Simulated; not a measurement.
# Yb2Li2In2, PBE: a self-consistent calculation at fixed positions

Program: an electronic-structure code (development build), plane waves with its own PAW datasets. The cell is a known structure type with other elements put in, at an estimated volume. It was generated, and needn't be a real material.

## Input

Lengths are in Å, energies in eV and positions fractional. Keys for the starting density, mixing and convergence are left out.

```yaml
crystal:
  lattice:
    - [4.53986253, 0.0, 0.0]
    - [0.0, 4.53986253, 0.0]
    - [0.0, 0.0, 7.32825344]
  atoms:
    - { symbol: Yb, position: [0.0, 0.0, 0.0] }
    - { symbol: Yb, position: [0.5, 0.5, 0.0] }
    - { symbol: Li, position: [0.5, 0.0, 0.6539] }
    - { symbol: Li, position: [0.0, 0.5, 0.3461] }
    - { symbol: In, position: [0.5, 0.0, 0.2234] }
    - { symbol: In, position: [0.0, 0.5, 0.7766] }
kpoints:
  mp_grid: { grid: [4, 4, 3], shift: [0.5, 0.5, 0.5] }
magnetization:
  spin_polarized: false
scf:
  occupations: { method: fermi_dirac }
hamiltonian:
  pseudopotentials: { kind: paw }
  xc: pbe
basis:
  ecutwfc: 420
```

## Result

- Free energy: -39193.4131 eV per cell, -6532.2355 eV per atom (its zero depends on the PAW datasets)
- Energy extrapolated to zero smearing: -39193.3072 eV per cell
- Valence electrons: 80
- k-points at the start of the run: 6
- Spin: not polarised

Electrons near each atom are the smooth valence density's integral over a sphere (radii in Å: Yb 1.40, Li 1.40, In 1.40). The spheres may overlap, only waves up to 11 Å⁻¹ are summed, and the values aren't ionic charges.

| Atom | Electrons |
|---|---|
| Yb 1 | 22.32 |
| Yb 2 | 22.32 |
| Li 3 | 2.43 |
| Li 4 | 2.43 |
| In 5 | 11.70 |
| In 6 | 11.70 |

Long-wave Fourier components of the smooth valence density, as its integral over the cell times exp(-iG·r), in electrons:

| h k l | d, Å | Re | Im |
|---|---|---|---|
| 0 0 1 | 7.328 | 45.2 | 0.00 |
| 0 1 1 | 3.859 | 0.00 | -14.6 |
| 0 1 -1 | 3.859 | 0.00 | 14.6 |
| 1 0 1 | 3.859 | 0.00 | 14.6 |
| 1 0 -1 | 3.859 | 0.00 | -14.6 |
| 0 0 2 | 3.664 | 18.3 | 0.00 |
| 1 1 0 | 3.210 | 14.4 | 0.00 |
| 1 -1 0 | 3.210 | 14.4 | 0.00 |
| 1 1 1 | 2.940 | 31.8 | 0.00 |
| 1 1 -1 | 2.940 | 31.8 | 0.00 |
| 1 -1 1 | 2.940 | 31.8 | 0.00 |
| 1 -1 -1 | 2.940 | 31.8 | 0.00 |
| 0 1 2 | 2.851 | 0.00 | -8.11 |
| 0 1 -2 | 2.851 | 0.00 | 8.11 |

This state isn't known to be the ground state.
